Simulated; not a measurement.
# Eu7As6, a composed functional: a self-consistent calculation at fixed positions

Program: an electronic-structure code (development build), plane waves with its own PAW datasets. The cell is a crystal's, with a point defect. It was generated, and needn't be a real material.

## Input

Lengths are in Å, energies in eV and positions fractional. Keys for the starting density, mixing and convergence are left out.

```yaml
crystal:
  lattice:
    - [-4.512923, 4.459608, 4.629256]
    - [4.44061, -4.347706, 4.445041]
    - [4.516794, 4.351576, -4.517353]
  atoms:
    - { symbol: Eu, position: [0.1314, 0.120579, 0.120628] }
    - { symbol: Eu, position: [0.876054, 0.511101, 0.984654] }
    - { symbol: Eu, position: [0.489741, 0.997643, 0.369034] }
    - { symbol: Eu, position: [0.006596, 0.867913, 0.485829] }
    - { symbol: Eu, position: [0.626951, 0.630519, 0.634948] }
    - { symbol: Eu, position: [0.005987, 0.355774, 0.493659] }
    - { symbol: Eu, position: [0.49088, 0.010285, 0.882303] }
    - { symbol: As, position: [0.271628, 0.640017, 0.39754] }
    - { symbol: As, position: [0.37685, 0.247665, 0.615683] }
    - { symbol: As, position: [0.7603, 0.874431, 0.146069] }
    - { symbol: As, position: [0.128146, 0.750781, 0.858865] }
    - { symbol: As, position: [0.624708, 0.369545, 0.237872] }
    - { symbol: As, position: [0.869376, 0.133182, 0.73608] }
kpoints:
  mp_grid: { grid: [3, 3, 3], shift: [0.5, 0.5, 0.0] }
magnetization:
  spin_polarized: false
scf:
  occupations: { method: fermi_dirac, width: 0.0128 }
  lower_state_search: standard
hamiltonian:
  pseudopotentials: { kind: paw }
  xc: { exchange: r2scan, correlation: pbe }
basis:
  ecutwfc: 500
```

## Result

- Free energy: -90605.3689 eV per cell, -6969.6438 eV per atom (its zero depends on the PAW datasets)
- Energy extrapolated to zero smearing: -90605.3562 eV per cell
- Valence electrons: 209
- k-points at the start of the run: 14
- Spin: not polarised

Electrons near each atom are the smooth valence density's integral over a sphere (radii in Å: Eu 1.40, As 1.40). The spheres may overlap, only waves up to 11 Å⁻¹ are summed, and the values aren't ionic charges.

| Atom | Electrons |
|---|---|
| Eu 1 | 14.67 |
| Eu 2 | 14.70 |
| Eu 3 | 14.71 |
| Eu 4 | 14.75 |
| Eu 5 | 14.71 |
| Eu 6 | 14.66 |
| Eu 7 | 14.73 |
| As 8 | 14.27 |
| As 9 | 14.24 |
| As 10 | 14.23 |
| As 11 | 14.29 |
| As 12 | 14.18 |
| As 13 | 14.24 |

Long-wave Fourier components of the smooth valence density, as its integral over the cell times exp(-iG·r), in electrons:

| h k l | d, Å | Re | Im |
|---|---|---|---|
| 1 0 -1 | 6.425 | 8.01 | 10.8 |
| 1 0 0 | 6.400 | 8.35 | 7.28 |
| 0 1 0 | 6.323 | 16.9 | 0.30 |
| 0 0 1 | 6.284 | -17.0 | 0.14 |
| 1 -1 0 | 6.277 | -9.56 | -13.8 |
| 0 1 -1 | 6.242 | 11.8 | 4.39 |
| 1 1 -1 | 4.536 | -12.8 | -8.44 |
| 1 -1 -1 | 4.478 | -8.49 | -10.6 |
| 1 -1 1 | 4.405 | -8.11 | -18.4 |
| 2 0 -1 | 3.728 | -1.64 | -20.1 |
| 1 1 0 | 3.689 | -5.48 | -0.14 |
| 2 -1 -1 | 3.687 | 2.26 | 23.5 |
| 1 1 -2 | 3.666 | -10.5 | -15.1 |
| 2 -1 0 | 3.662 | 1.27 | 22.9 |

This state isn't known to be the ground state.
